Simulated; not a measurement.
# F6CsBr, PBE0: a self-consistent calculation at fixed positions

Program: an electronic-structure code (development build), plane waves with its own PAW datasets. The cell is strained, with displaced atoms. It was generated, and needn't be a real material.

## Input

Lengths are in Å, energies in eV and positions fractional. Keys for the starting density, mixing and convergence are left out.

```yaml
crystal:
  lattice:
    - [5.183714, -0.008807, 0.02994]
    - [-0.595649, 5.13768, 0.049762]
    - [-0.556278, -0.602116, 5.150618]
  atoms:
    - { symbol: F, position: [0.066093, 0.849671, 0.66023] }
    - { symbol: F, position: [0.734338, 0.087412, 0.849662] }
    - { symbol: F, position: [0.790505, 0.678605, 0.068267] }
    - { symbol: F, position: [0.938243, 0.186231, 0.283678] }
    - { symbol: F, position: [0.275426, 0.936487, 0.205971] }
    - { symbol: F, position: [0.195057, 0.317613, 0.906745] }
    - { symbol: Cs, position: [0.513895, 0.518182, 0.517858] }
    - { symbol: Br, position: [0.974111, 0.002444, 0.995923] }
kpoints:
  mp_grid: { grid: [2, 2, 2], shift: [0, 0, 0] }
magnetization:
  spin_polarized: false
scf:
  occupations: { method: fermi_dirac, width: 0.102 }
hamiltonian:
  pseudopotentials: { kind: paw }
  xc: pbe0
basis:
  ecutwfc: 420
```

## Result

The hybrid ran on the mesh above. Its free energy and density were then corrected to a 4×4×4 mesh, by adding the change that a PBE run showed between the two meshes.

- Free energy: -13301.3803 eV per cell, -1662.6725 eV per atom (its zero depends on the PAW datasets)
- Valence electrons: 58
- k-points at the start of the run: 8
- Spin: not polarised

Electrons near each atom are the smooth valence density's integral over a sphere (radii in Å: F 0.96, Cs 1.40, Br 1.40). The spheres may overlap, only waves up to 11 Å⁻¹ are summed, and the values aren't ionic charges.

| Atom | Electrons |
|---|---|
| F 1 | 6.70 |
| F 2 | 6.96 |
| F 3 | 6.70 |
| F 4 | 6.77 |
| F 5 | 6.75 |
| F 6 | 6.67 |
| Cs 7 | 6.70 |
| Br 8 | 8.57 |

Long-wave Fourier components of the smooth valence density, as its integral over the cell times exp(-iG·r), in electrons:

| h k l | d, Å | Re | Im |
|---|---|---|---|
| 0 0 1 | 5.160 | 10.6 | -0.24 |
| 1 0 0 | 5.115 | 12.7 | 0.96 |
| 0 1 0 | 5.108 | 10.9 | -0.84 |
| 1 -1 0 | 3.869 | 11.4 | 0.53 |
| 1 0 -1 | 3.857 | 6.85 | 3.47 |
| 0 1 -1 | 3.839 | 4.89 | -1.55 |
| 0 1 1 | 3.452 | 4.89 | -3.87 |
| 1 0 1 | 3.444 | 4.36 | 3.12 |
| 1 1 0 | 3.404 | 7.99 | -2.68 |
| 1 -1 -1 | 3.103 | 4.73 | 1.32 |
| 1 -1 1 | 3.088 | 1.28 | 5.33 |
| 1 1 -1 | 3.053 | 4.07 | 0.56 |
| 1 1 1 | 2.668 | -25.5 | 1.22 |
| 0 0 2 | 2.580 | -3.62 | 0.00 |

This state isn't known to be the ground state.
